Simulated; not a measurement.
# SbCl6Rb2, r2SCAN with spin-orbit coupling: a self-consistent calculation at fixed positions

Program: an electronic-structure code (development build), plane waves with its own PAW datasets. The cell is strained, with displaced atoms. It was generated, and needn't be a real material.

## Input

Lengths are in Å, energies in eV and positions fractional. Keys for the starting density, mixing and convergence are left out.

```yaml
crystal:
  lattice:
    - [0.167924, 5.361388, 5.139728]
    - [5.361947, 0.124626, 5.183026]
    - [5.274448, 5.317187, 0.212125]
  atoms:
    - { symbol: Sb, position: [0.004059, 0.996752, 0.999815] }
    - { symbol: Cl, position: [0.7415, 0.243911, 0.246072] }
    - { symbol: Cl, position: [0.240543, 0.774064, 0.228963] }
    - { symbol: Cl, position: [0.218789, 0.770024, 0.761933] }
    - { symbol: Cl, position: [0.764728, 0.237139, 0.772207] }
    - { symbol: Cl, position: [0.220736, 0.240322, 0.768881] }
    - { symbol: Cl, position: [0.763509, 0.776479, 0.223858] }
    - { symbol: Rb, position: [0.272409, 0.237163, 0.247047] }
    - { symbol: Rb, position: [0.752451, 0.739413, 0.765141] }
kpoints:
  mp_grid: { grid: [3, 3, 3], shift: [0.0, 0.5, 0.5] }
magnetization:
  noncollinear: true
  spin_orbit: true
scf:
  occupations: { method: gaussian, width: 0.1194 }
hamiltonian:
  pseudopotentials: { kind: paw_fr }
  xc: r2scan
basis:
  ecutwfc: 500
```

## Result

- Free energy: -19548.7446 eV per cell, -2172.0827 eV per atom (its zero depends on the PAW datasets)
- Energy extrapolated to zero smearing: -19548.7237 eV per cell
- Valence electrons: 75
- k-points at the start of the run: 14
- Spin: spinor wavefunctions, with every site's spin moment under 0.01 μB

Electrons near each atom are the smooth valence density's integral over a sphere (radii in Å: Sb 1.40, Cl 1.28, Rb 1.40). The spheres may overlap, only waves up to 11 Å⁻¹ are summed, and the values aren't ionic charges.

| Atom | Electrons |
|---|---|
| Sb 1 | 13.19 |
| Cl 2 | 6.21 |
| Cl 3 | 6.23 |
| Cl 4 | 6.24 |
| Cl 5 | 6.25 |
| Cl 6 | 6.29 |
| Cl 7 | 6.29 |
| Rb 8 | 7.43 |
| Rb 9 | 7.43 |

Long-wave Fourier components of the smooth valence density, as the integral over the cell of the density times exp(-iG·r), in electrons:

| h k l | d, Å | Re | Im |
|---|---|---|---|
| 1 1 1 | 6.184 | 15.8 | -0.07 |
| 0 1 0 | 5.991 | 16.3 | 0.03 |
| 1 0 0 | 5.921 | 14.9 | 0.00 |
| 0 0 1 | 5.850 | 17.1 | -0.03 |
| 1 0 1 | 5.274 | 10.3 | 3.43 |
| 0 1 1 | 5.229 | 10.1 | -0.22 |
| 1 1 0 | 5.049 | 10.3 | 0.36 |
| 1 1 2 | 3.740 | 11.8 | -0.27 |
| 1 2 1 | 3.725 | 11.8 | -0.14 |
| 2 1 1 | 3.707 | 11.7 | 0.08 |
| 1 -1 0 | 3.688 | 11.6 | -2.79 |
| 0 1 -1 | 3.590 | 11.8 | 2.07 |
| 1 0 -1 | 3.546 | 11.6 | -2.27 |
| 2 1 2 | 3.222 | 7.89 | 0.07 |

A later search on this cell and these settings reached a lower state, so the state above isn't the ground state.
